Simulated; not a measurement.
# Os6Cr2Cs2, a composed functional: a self-consistent calculation at fixed positions

Program: an electronic-structure code (development build), plane waves with its own PAW datasets. The cell is a known structure type with other elements put in, at an estimated volume. It was generated, and needn't be a real material.

## Input

Lengths are in Å, energies in eV and positions fractional. Keys for the starting density, mixing and convergence are left out.

```yaml
crystal:
  lattice:
    - [3.305525, 5.725337, 0.0]
    - [-3.305525, 5.725337, 0.0]
    - [0.0, 0.0, 5.668357]
  atoms:
    - { symbol: Os, position: [0.1614, 0.6772, 0.2715] }
    - { symbol: Os, position: [0.3228, 0.8386, 0.7715] }
    - { symbol: Os, position: [0.1614, 0.1614, 0.2715] }
    - { symbol: Os, position: [0.8386, 0.3228, 0.7715] }
    - { symbol: Os, position: [0.6772, 0.1614, 0.2715] }
    - { symbol: Os, position: [0.8386, 0.8386, 0.7715] }
    - { symbol: Cr, position: [0.0, 0.0, 0.9954] }
    - { symbol: Cr, position: [0.0, 0.0, 0.4954] }
    - { symbol: Cs, position: [0.3333, 0.3334, 0.75] }
    - { symbol: Cs, position: [0.6666, 0.6667, 0.25] }
kpoints:
  mp_grid: { grid: [2, 2, 2], shift: [0, 0, 0] }
magnetization:
  spin_polarized: false
scf:
  occupations: { method: fermi_dirac }
hamiltonian:
  pseudopotentials: { kind: paw }
  xc: { preset: r2scan0, exx: 0.14 }
basis:
  ecutwfc: 500
```

## Result

The hybrid ran on the mesh above. Its free energy and density were then corrected to a 3×3×3 mesh, by adding the change that an r2SCAN run showed between the two meshes.

- Free energy: -86483.8755 eV per cell, -8648.3875 eV per atom (its zero depends on the PAW datasets)
- Valence electrons: 142
- k-points at the start of the run: 6
- Spin: not polarised

Electrons near each atom are the smooth valence density's integral over a sphere (radii in Å: Os 1.40, Cr 1.40, Cs 1.40). The spheres may overlap, only waves up to 11 Å⁻¹ are summed, and the values aren't ionic charges.

| Atom | Electrons |
|---|---|
| Os 1 | 14.71 |
| Os 2 | 14.71 |
| Os 3 | 14.71 |
| Os 4 | 14.71 |
| Os 5 | 14.71 |
| Os 6 | 14.71 |
| Cr 7 | 14.84 |
| Cr 8 | 14.84 |
| Cs 9 | 6.79 |
| Cs 10 | 6.79 |

Long-wave Fourier components of the smooth valence density, as its integral over the cell times exp(-iG·r), in electrons:

| h k l | d, Å | Re | Im |
|---|---|---|---|
| 1 0 0 | 5.725 | 34.9 | 0.00 |
| 0 1 0 | 5.725 | 34.9 | 0.00 |
| 1 1 0 | 5.725 | 34.9 | 0.00 |
| 0 1 1 | 4.028 | -9.93 | 2.51 |
| 0 1 -1 | 4.028 | 9.93 | 2.51 |
| 1 0 1 | 4.028 | -9.93 | 2.51 |
| 1 0 -1 | 4.028 | 9.93 | 2.51 |
| 1 1 1 | 4.028 | 9.92 | -2.51 |
| 1 1 -1 | 4.028 | -9.92 | -2.51 |
| 1 -1 0 | 3.305 | 7.24 | 0.00 |
| 2 1 0 | 3.305 | 7.23 | 0.00 |
| 1 2 0 | 3.305 | 7.23 | 0.00 |
| 2 0 0 | 2.863 | -10.2 | 0.00 |
| 0 2 0 | 2.863 | -10.2 | 0.00 |

This state isn't known to be the ground state.
